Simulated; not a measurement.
# Y2O4Cu2, r2SCAN +U: a self-consistent calculation at fixed positions

Program: an electronic-structure code (development build), plane waves with its own PAW datasets. The cell matches entry 1531596 of the Crystallography Open Database, at 1.035 times its volume per atom.

## Input

Lengths are in Å, energies in eV and positions fractional. Keys for the starting density, mixing and convergence are left out.

```yaml
crystal:
  lattice:
    - [3.57938503, 0.0, 0.0]
    - [-1.78969252, 3.09983423, 0.0]
    - [0.0, 0.0, 11.53410223]
  atoms:
    - { symbol: "Y", position: [0.0, 0.0, 0.0] }
    - { symbol: "Y", position: [0.0, 0.0, 0.5] }
    - { symbol: O, position: [0.3333, 0.6667, 0.0905] }
    - { symbol: O, position: [0.6666, 0.3333, 0.5905] }
    - { symbol: O, position: [0.3333, 0.6667, 0.4095] }
    - { symbol: O, position: [0.6667, 0.3334, 0.9095] }
    - { symbol: Cu, position: [0.3333, 0.6667, 0.25] }
    - { symbol: Cu, position: [0.6666, 0.3333, 0.75] }
kpoints:
  mp_grid: { grid: [6, 6, 2], shift: [0.0, 0.0, 0.5] }
magnetization:
  spin_polarized: true
scf:
  occupations: { method: fermi_dirac }
hamiltonian:
  pseudopotentials: { kind: paw }
  xc: r2scan
  hubbard:
    projectors: atomic
    sites:
      - { species: Cu, l: d, u_eff: 4.13 }
      - { species: O, l: p, u_eff: 2.11 }
basis:
  ecutwfc: 500
```

## Result

- Free energy: -23264.3219 eV per cell, -2908.0402 eV per atom (its zero depends on the PAW datasets)
- Energy extrapolated to zero smearing: -23264.3219 eV per cell
- Valence electrons: 84
- k-points at the start of the run: 36
- Spin: collinear, with every site's spin moment under 0.01 μB

Electrons near each atom are the smooth valence density's integral over a sphere (radii in Å: Y 1.40, O 0.95, Cu 1.40). The spheres may overlap, only waves up to 11 Å⁻¹ are summed, and the values aren't ionic charges.

| Atom | Electrons |
|---|---|
| Y 1 | 8.86 |
| Y 2 | 8.86 |
| O 3 | 5.77 |
| O 4 | 5.77 |
| O 5 | 5.77 |
| O 6 | 5.77 |
| Cu 7 | 18.97 |
| Cu 8 | 18.97 |

Long-wave Fourier components of the smooth valence density, as its integral over the cell times exp(-iG·r), in electrons:

| h k l | d, Å | Re | Im |
|---|---|---|---|
| 0 0 2 | 5.767 | -8.37 | 0.00 |
| 1 -1 0 | 3.100 | -13.4 | -0.01 |
| 1 0 0 | 3.100 | -13.3 | -0.01 |
| 0 1 0 | 3.100 | -13.3 | 0.00 |
| 1 -1 1 | 2.994 | 33.7 | 0.01 |
| 1 -1 -1 | 2.994 | -33.7 | -0.01 |
| 1 0 1 | 2.994 | -33.7 | -0.01 |
| 1 0 -1 | 2.994 | 33.7 | 0.01 |
| 0 1 1 | 2.994 | 33.7 | 0.00 |
| 0 1 -1 | 2.994 | -33.7 | 0.00 |
| 0 0 4 | 2.884 | 27.4 | 0.00 |
| 1 -1 2 | 2.730 | 19.7 | 0.00 |
| 1 -1 -2 | 2.730 | 19.7 | 0.00 |
| 1 0 2 | 2.730 | 19.7 | 0.01 |

This state isn't known to be the ground state.
